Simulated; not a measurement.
# Ru3NF3, PBE with spin-orbit coupling: a self-consistent calculation at fixed positions

Program: an electronic-structure code (development build), plane waves with its own PAW datasets. The cell is a known structure type with other elements put in, at an estimated volume. It was generated, and needn't be a real material.

## Input

Lengths are in Å, energies in eV and positions fractional. Keys for the starting density, mixing and convergence are left out.

```yaml
crystal:
  lattice:
    - [4.110019, 0.0, 0.0]
    - [0.0, 4.110019, 0.0]
    - [0.0, 0.0, 4.110019]
  atoms:
    - { symbol: Ru, position: [0.0, 0.5, 0.5], spin: 2, spin_axis: [0.0, 0.0, 1.0] }
    - { symbol: Ru, position: [0.5, 0.0, 0.5], spin: 2, spin_axis: [0.0, 0.0, 1.0] }
    - { symbol: Ru, position: [0.5, 0.5, 0.0], spin: 2, spin_axis: [0.0, 0.0, 1.0] }
    - { symbol: "N", position: [0.5, 0.5, 0.5] }
    - { symbol: F, position: [0.5, 0.0, 0.0] }
    - { symbol: F, position: [0.0, 0.5, 0.0] }
    - { symbol: F, position: [0.0, 0.0, 0.5] }
kpoints:
  mp_grid: { grid: [5, 5, 5], shift: [0.5, 0.5, 0.5] }
magnetization:
  noncollinear: true
  spin_orbit: true
scf:
  occupations: { method: fermi_dirac }
hamiltonian:
  pseudopotentials: { kind: paw_fr }
  xc: pbe
basis:
  ecutwfc: 420
```

## Result

- Free energy: -20438.3560 eV per cell, -2919.7651 eV per atom (its zero depends on the PAW datasets)
- Energy extrapolated to zero smearing: -20438.2250 eV per cell
- Valence electrons: 74
- k-points at the start of the run: 18
- Spin: spinor wavefunctions
- Total spin moment of the cell: about (0.0, 0.0, 0.3) μB

Electrons near each atom are the smooth valence density's integral over a sphere (radii in Å: Ru 1.40, N 1.02, F 0.96). The spheres may overlap, only waves up to 11 Å⁻¹ are summed, and the values aren't ionic charges. The spin moments are the program's own, under a smooth weight round each atom that overlaps its neighbours', so an atom can show some of a neighbour's spin and they needn't add up to the total.

| Atom | Electrons | Spin moment (x, y, z), μB |
|---|---|---|
| Ru 1 | 15.71 | 0.00, 0.00, 0.08 |
| Ru 2 | 15.71 | 0.00, 0.00, 0.08 |
| Ru 3 | 15.71 | 0.00, 0.00, 0.09 |
| N 4 | 5.20 | 0.00, 0.00, 0.03 |
| F 5 | 6.85 | 0.00, 0.00, 0.03 |
| F 6 | 6.85 | 0.00, 0.00, 0.03 |
| F 7 | 6.85 | 0.00, 0.00, 0.02 |

Long-wave Fourier components of the smooth valence density, as its integral over the cell times exp(-iG·r), in electrons:

| h k l | d, Å | Re | Im |
|---|---|---|---|
| 0 0 1 | 4.110 | -10.1 | 0.00 |
| 0 1 0 | 4.110 | -10.1 | 0.00 |
| 1 0 0 | 4.110 | -10.1 | 0.00 |
| 0 1 1 | 2.906 | -11.3 | 0.00 |
| 0 1 -1 | 2.906 | -11.3 | 0.00 |
| 1 0 1 | 2.906 | -11.3 | 0.00 |
| 1 0 -1 | 2.906 | -11.3 | 0.00 |
| 1 1 0 | 2.906 | -11.3 | 0.00 |
| 1 -1 0 | 2.906 | -11.3 | 0.00 |
| 1 1 1 | 2.373 | 6.13 | 0.00 |
| 1 1 -1 | 2.373 | 6.13 | 0.00 |
| 1 -1 1 | 2.373 | 6.13 | 0.00 |
| 1 -1 -1 | 2.373 | 6.13 | 0.00 |
| 0 0 2 | 2.055 | 32.7 | 0.00 |

This state isn't known to be the ground state.
